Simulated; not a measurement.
# PbTiO3, a composed functional: a self-consistent calculation at fixed positions

Program: an electronic-structure code (development build), plane waves with its own PAW datasets. The cell matches entry 2107530 of the Crystallography Open Database, at 1.050 times its volume per atom.

## Input

Lengths are in Å, energies in eV and positions fractional. Keys for the starting density, mixing and convergence are left out.

```yaml
crystal:
  lattice:
    - [4.02852974, 0.0, 0.0]
    - [0.0, 4.02852974, 0.0]
    - [0.0, 0.0, 4.02852974]
  atoms:
    - { symbol: Pb, position: [0.0, 0.0, 0.0] }
    - { symbol: Ti, position: [0.5, 0.5, 0.5], spin: 1.0 }
    - { symbol: O, position: [0.0, 0.5, 0.5] }
    - { symbol: O, position: [0.5, 0.0, 0.5] }
    - { symbol: O, position: [0.5, 0.5, 0.0] }
kpoints:
  mp_grid: { grid: [3, 3, 3], shift: [0, 0, 0] }
magnetization:
  spin_polarized: true
scf:
  occupations: { method: fermi_dirac }
hamiltonian:
  pseudopotentials: { kind: paw }
  xc: { exchange: pbe, correlation: pbe, exx: { coeff: 0.091 } }
basis:
  ecutwfc: 420
```

## Result

The hybrid ran on the mesh above. Its free energy and density were then corrected to a 5×5×5 mesh, by adding the change that a PBE run showed between the two meshes.

- Free energy: -16112.1162 eV per cell, -3222.4232 eV per atom (its zero depends on the PAW datasets)
- Valence electrons: 44
- k-points at the start of the run: 4
- Spin: collinear, with every site's spin moment under 0.01 μB

Electrons near each atom are the smooth valence density's integral over a sphere (radii in Å: Pb 1.40, Ti 1.40, O 0.95). The spheres may overlap, only waves up to 11 Å⁻¹ are summed, and the values aren't ionic charges.

| Atom | Electrons |
|---|---|
| Pb 1 | 11.73 |
| Ti 2 | 11.51 |
| O 3 | 5.66 |
| O 4 | 5.66 |
| O 5 | 5.66 |

Long-wave Fourier components of the smooth valence density, as its integral over the cell times exp(-iG·r), in electrons:

| h k l | d, Å | Re | Im |
|---|---|---|---|
| 0 0 1 | 4.029 | -4.35 | 0.00 |
| 0 1 0 | 4.029 | -4.35 | 0.00 |
| 1 0 0 | 4.029 | -4.35 | 0.00 |
| 0 1 1 | 2.849 | 9.50 | 0.00 |
| 0 1 -1 | 2.849 | 9.50 | 0.00 |
| 1 0 1 | 2.849 | 9.50 | 0.00 |
| 1 0 -1 | 2.849 | 9.50 | 0.00 |
| 1 1 0 | 2.849 | 9.50 | 0.00 |
| 1 -1 0 | 2.849 | 9.50 | 0.00 |
| 1 1 1 | 2.326 | 10.8 | 0.00 |
| 1 1 -1 | 2.326 | 10.8 | 0.00 |
| 1 -1 1 | 2.326 | 10.8 | 0.00 |
| 1 -1 -1 | 2.326 | 10.8 | 0.00 |
| 0 0 2 | 2.014 | 18.3 | 0.00 |

This state isn't known to be the ground state.
